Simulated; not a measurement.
# As4Pa2, PBE: a self-consistent calculation at fixed positions

Program: an electronic-structure code (development build), plane waves with its own PAW datasets. The cell is strained, with displaced atoms. It was generated, and needn't be a real material.

## Input

Lengths are in Å, energies in eV and positions fractional. Keys for the starting density, mixing and convergence are left out.

```yaml
crystal:
  lattice:
    - [3.881024, 0.013535, -0.018127]
    - [0.013535, 3.933698, -0.043977]
    - [-0.037128, -0.090071, 7.997789]
  atoms:
    - { symbol: As, position: [0.003324, 0.500651, 0.316015] }
    - { symbol: As, position: [0.459493, 0.963632, 0.665135] }
    - { symbol: As, position: [0.029858, 0.926161, 0.008959] }
    - { symbol: As, position: [0.504668, 0.540838, 0.005232] }
    - { symbol: Pa, position: [0.060825, 0.506071, 0.7632] }
    - { symbol: Pa, position: [0.511408, 0.981469, 0.253468] }
kpoints:
  mp_grid: { grid: [5, 5, 3], shift: [0.0, 0.5, 0.5] }
magnetization:
  spin_polarized: false
scf:
  occupations: { method: fermi_dirac }
  lower_state_search: "off"
hamiltonian:
  pseudopotentials: { kind: paw }
  xc: pbe
basis:
  ecutwfc: 420
```

## Result

- Free energy: -46722.0007 eV per cell, -7787.0001 eV per atom (its zero depends on the PAW datasets)
- Energy extrapolated to zero smearing: -46721.9417 eV per cell
- Valence electrons: 86
- k-points at the start of the run: 38
- Spin: not polarised

Electrons near each atom are the smooth valence density's integral over a sphere (radii in Å: As 1.40, Pa 1.40). The spheres may overlap, only waves up to 11 Å⁻¹ are summed, and the values aren't ionic charges.

| Atom | Electrons |
|---|---|
| As 1 | 14.37 |
| As 2 | 14.40 |
| As 3 | 14.70 |
| As 4 | 14.71 |
| Pa 5 | 10.06 |
| Pa 6 | 9.97 |

Long-wave Fourier components of the smooth valence density, as its integral over the cell times exp(-iG·r), in electrons:

| h k l | d, Å | Re | Im |
|---|---|---|---|
| 0 0 1 | 7.996 | 15.9 | -2.04 |
| 0 0 2 | 3.998 | -4.45 | -2.21 |
| 0 1 0 | 3.933 | -1.20 | 12.1 |
| 1 0 0 | 3.881 | -0.33 | -7.17 |
| 0 1 -1 | 3.561 | -1.18 | -0.67 |
| 1 0 -1 | 3.504 | -3.47 | 7.66 |
| 0 1 1 | 3.498 | -3.76 | 13.8 |
| 1 0 1 | 3.479 | 6.17 | -8.57 |
| 0 1 -2 | 2.836 | -1.31 | 21.5 |
| 1 0 -2 | 2.798 | 0.07 | -14.4 |
| 0 1 2 | 2.773 | 3.61 | -11.3 |
| 1 0 2 | 2.772 | -3.70 | 16.4 |
| 1 1 0 | 2.772 | -7.13 | -2.81 |
| 1 -1 0 | 2.753 | -9.69 | -1.64 |

This state isn't known to be the ground state.
